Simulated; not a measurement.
# Sb2PrPd2, r2SCAN: a self-consistent calculation at fixed positions

Program: an electronic-structure code (development build), plane waves with its own PAW datasets. The cell is a known structure type with other elements put in, at an estimated volume. It was generated, and needn't be a real material.

## Input

Lengths are in Å, energies in eV and positions fractional. Keys for the starting density, mixing and convergence are left out.

```yaml
crystal:
  lattice:
    - [0.0, 4.532591, 0.0]
    - [4.532591, 0.0, 0.0]
    - [2.266296, 2.266296, -5.139774]
  atoms:
    - { symbol: Sb, position: [0.375, 0.375, 0.25] }
    - { symbol: Sb, position: [0.625, 0.625, 0.75] }
    - { symbol: Pr, position: [0.0, 0.0, 0.0] }
    - { symbol: Pd, position: [0.75, 0.25, 0.5] }
    - { symbol: Pd, position: [0.25, 0.75, 0.5] }
kpoints:
  mp_grid: { grid: [4, 4, 4], shift: [0.0, 0.0, 0.5] }
magnetization:
  spin_polarized: false
scf:
  occupations: { method: gaussian, width: 0.0283 }
hamiltonian:
  pseudopotentials: { kind: paw }
  xc: r2scan
basis:
  ecutwfc: 500
```

## Result

- Free energy: -33920.6683 eV per cell, -6784.1337 eV per atom (its zero depends on the PAW datasets)
- Energy extrapolated to zero smearing: -33920.6635 eV per cell
- Valence electrons: 79
- k-points at the start of the run: 32 (the crystal's symmetry wasn't imposed)
- Spin: not polarised

Electrons near each atom are the smooth valence density's integral over a sphere (radii in Å: Sb 1.40, Pr 1.40, Pd 1.40). The spheres may overlap, only waves up to 11 Å⁻¹ are summed, and the values aren't ionic charges.

| Atom | Electrons |
|---|---|
| Sb 1 | 13.45 |
| Sb 2 | 13.45 |
| Pr 3 | 10.36 |
| Pd 4 | 17.54 |
| Pd 5 | 17.54 |

Long-wave Fourier components of the smooth valence density, as its integral over the cell times exp(-iG·r), in electrons:

| h k l | d, Å | Re | Im |
|---|---|---|---|
| 0 0 1 | 5.140 | -21.5 | 0.00 |
| 0 1 1 | 4.147 | -7.66 | 0.00 |
| 1 0 1 | 4.147 | -7.66 | 0.00 |
| 0 1 0 | 4.147 | -7.66 | 0.00 |
| 1 0 0 | 4.147 | -7.66 | 0.00 |
| 1 -1 0 | 3.205 | 0.13 | 0.00 |
| 1 1 1 | 3.205 | 0.13 | 0.00 |
| 0 1 2 | 2.733 | 16.4 | 0.00 |
| 1 0 2 | 2.733 | 16.4 | 0.00 |
| 0 1 -1 | 2.733 | 16.4 | 0.00 |
| 1 0 -1 | 2.733 | 16.4 | 0.00 |
| 1 1 2 | 2.720 | 26.3 | 0.00 |
| 1 -1 1 | 2.720 | 26.3 | 0.00 |
| 1 -1 -1 | 2.720 | 26.3 | 0.00 |

This state isn't known to be the ground state.
